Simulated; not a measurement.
# Tb2Te2, PBE: a self-consistent calculation at fixed positions

Program: an electronic-structure code (development build), plane waves with its own PAW datasets. The cell matches entry 1527629 of the Crystallography Open Database, at 1.009 times its volume per atom.

## Input

Lengths are in Å, energies in eV and positions fractional. Keys for the starting density, mixing and convergence are left out.

```yaml
crystal:
  lattice:
    - [3.07761105, 6.15522209, 3.07761105]
    - [3.07761105, 0.0, 3.07761105]
    - [-3.07761105, 0.0, 3.07761105]
  atoms:
    - { symbol: Tb, position: [0.0, 0.0, 0.0], spin: 6.0 }
    - { symbol: Tb, position: [0.5, 0.0, 0.5], spin: -6.0 }
    - { symbol: Te, position: [0.0, 0.5, 0.5] }
    - { symbol: Te, position: [0.5, 0.5, 0.0] }
kpoints:
  mp_grid: { grid: [3, 5, 4], shift: [0.0, 0.0, 0.5] }
magnetization:
  spin_polarized: true
scf:
  occupations: { method: fermi_dirac }
hamiltonian:
  pseudopotentials: { kind: paw }
  xc: pbe
basis:
  ecutwfc: 420
```

## Result

- Free energy: -33853.2998 eV per cell, -8463.3249 eV per atom (its zero depends on the PAW datasets)
- Energy extrapolated to zero smearing: -33853.0880 eV per cell
- Valence electrons: 70
- k-points at the start of the run: 30 (the crystal's symmetry wasn't imposed)
- Spin: collinear
- Total spin moment of the cell: about 0.0 μB

Electrons near each atom are the smooth valence density's integral over a sphere (radii in Å: Tb 1.40, Te 1.40). The spheres may overlap, only waves up to 11 Å⁻¹ are summed, and the values aren't ionic charges. The spin moments are the program's own, from other spheres that don't overlap.

| Atom | Electrons | Spin moment, μB |
|---|---|---|
| Tb 1 | 16.82 | 5.61 |
| Tb 2 | 16.82 | -5.62 |
| Te 3 | 14.31 | -0.01 |
| Te 4 | 14.31 | 0.01 |

Long-wave Fourier components of the smooth valence density, as its integral over the cell times exp(-iG·r), in electrons:

| h k l | d, Å | Re | Im |
|---|---|---|---|
| 2 1 0 | 3.554 | 4.44 | 0.00 |
| 0 1 0 | 3.554 | 4.44 | 0.00 |
| 1 0 1 | 3.554 | 4.43 | 0.00 |
| 1 0 -1 | 3.554 | 4.44 | 0.00 |
| 1 1 1 | 3.078 | 42.8 | 0.00 |
| 1 1 -1 | 3.078 | 42.8 | 0.00 |
| 2 0 0 | 3.078 | 42.8 | 0.00 |
| 0 0 2 | 2.176 | 30.4 | 0.00 |
| 2 2 0 | 2.176 | 30.5 | 0.00 |
| 1 -1 1 | 2.176 | 30.5 | 0.00 |
| 1 -1 -1 | 2.176 | 30.5 | 0.00 |
| 3 1 1 | 2.176 | 30.5 | 0.00 |
| 3 1 -1 | 2.176 | 30.5 | 0.00 |
| 2 1 -2 | 1.856 | 3.20 | 0.00 |

This state isn't known to be the ground state. An open f shell has many self-consistent states, and a run often ends in a higher one.
